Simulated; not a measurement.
# Ba2Zn2F8, r2SCAN: a self-consistent calculation at fixed positions

Program: an electronic-structure code (development build), plane waves with its own PAW datasets. The cell is a slab in vacuum. It was generated, and needn't be a real material.

## Input

Lengths are in Å, energies in eV and positions fractional. Keys for the starting density, mixing and convergence are left out.

```yaml
crystal:
  lattice:
    - [5.623068, 0.0, 0.0]
    - [-0.052042, -7.325612, 0.0]
    - [0.0, 0.0, 20.69090625]
  atoms:
    - { symbol: Ba, position: [0.551195, 0.441147, 0.58919151] }
    - { symbol: Ba, position: [0.037323, 0.740988, 0.44421781] }
    - { symbol: Zn, position: [0.012945, 0.233814, 0.50677821] }
    - { symbol: Zn, position: [0.51065, 0.933408, 0.53589214] }
    - { symbol: F, position: [0.794533, 0.46416, 0.49095668] }
    - { symbol: F, position: [0.314594, 0.728316, 0.5670272] }
    - { symbol: F, position: [0.278514, 0.394245, 0.48649845] }
    - { symbol: F, position: [0.765963, 0.766499, 0.54717944] }
    - { symbol: F, position: [0.669152, 0.150896, 0.51194386] }
    - { symbol: F, position: [0.200345, 0.035706, 0.52830481] }
    - { symbol: F, position: [0.987222, 0.151546, 0.41080849] }
    - { symbol: F, position: [0.494467, 0.857439, 0.44642693] }
kpoints:
  mp_grid: { grid: [3, 3, 1], shift: [0.0, 0.5, 0.0] }
magnetization:
  spin_polarized: false
scf:
  occupations: { method: fermi_dirac }
  lower_state_search: "off"
hamiltonian:
  pseudopotentials: { kind: paw }
  xc: r2scan
efield:
  axis: 3
  dipole_correction: true
  amplitude: 0.128
basis:
  ecutwfc: 500
```

## Result

- Free energy: -25069.6409 eV per cell, -2089.1367 eV per atom (its zero depends on the PAW datasets)
- Energy extrapolated to zero smearing: -25069.6402 eV per cell
- Valence electrons: 100
- k-points at the start of the run: 5
- Spin: not polarised

Electrons near each atom are the smooth valence density's integral over a sphere (radii in Å: Ba 1.40, Zn 1.40, F 0.96). The spheres may overlap, only waves up to 11 Å⁻¹ are summed, and the values aren't ionic charges.

| Atom | Electrons |
|---|---|
| Ba 1 | 7.33 |
| Ba 2 | 7.27 |
| Zn 3 | 11.70 |
| Zn 4 | 12.14 |
| F 5 | 6.73 |
| F 6 | 6.74 |
| F 7 | 6.71 |
| F 8 | 6.75 |
| F 9 | 6.74 |
| F 10 | 6.78 |
| F 11 | 6.68 |
| F 12 | 6.73 |

Long-wave Fourier components of the smooth valence density, as its integral over the cell times exp(-iG·r), in electrons:

| h k l | d, Å | Re | Im |
|---|---|---|---|
| 0 0 1 | 20.691 | -94.2 | 4.32 |
| 0 0 2 | 10.345 | 78.6 | -7.90 |
| 0 1 0 | 7.326 | 10.2 | -0.93 |
| 0 1 1 | 6.906 | -12.7 | -1.40 |
| 0 1 -1 | 6.906 | -7.59 | 4.18 |
| 0 0 3 | 6.897 | -57.5 | 10.5 |
| 0 1 2 | 5.979 | 14.2 | 0.55 |
| 0 1 -2 | 5.979 | 5.15 | -6.34 |
| 1 0 0 | 5.623 | -2.46 | 0.56 |
| 1 0 1 | 5.426 | 1.63 | -10.1 |
| 1 0 -1 | 5.426 | 2.54 | 8.90 |
| 0 0 4 | 5.173 | 36.4 | -12.1 |
| 0 1 3 | 5.022 | -13.7 | 4.82 |
| 0 1 -3 | 5.022 | -2.89 | 6.58 |

This state isn't known to be the ground state.
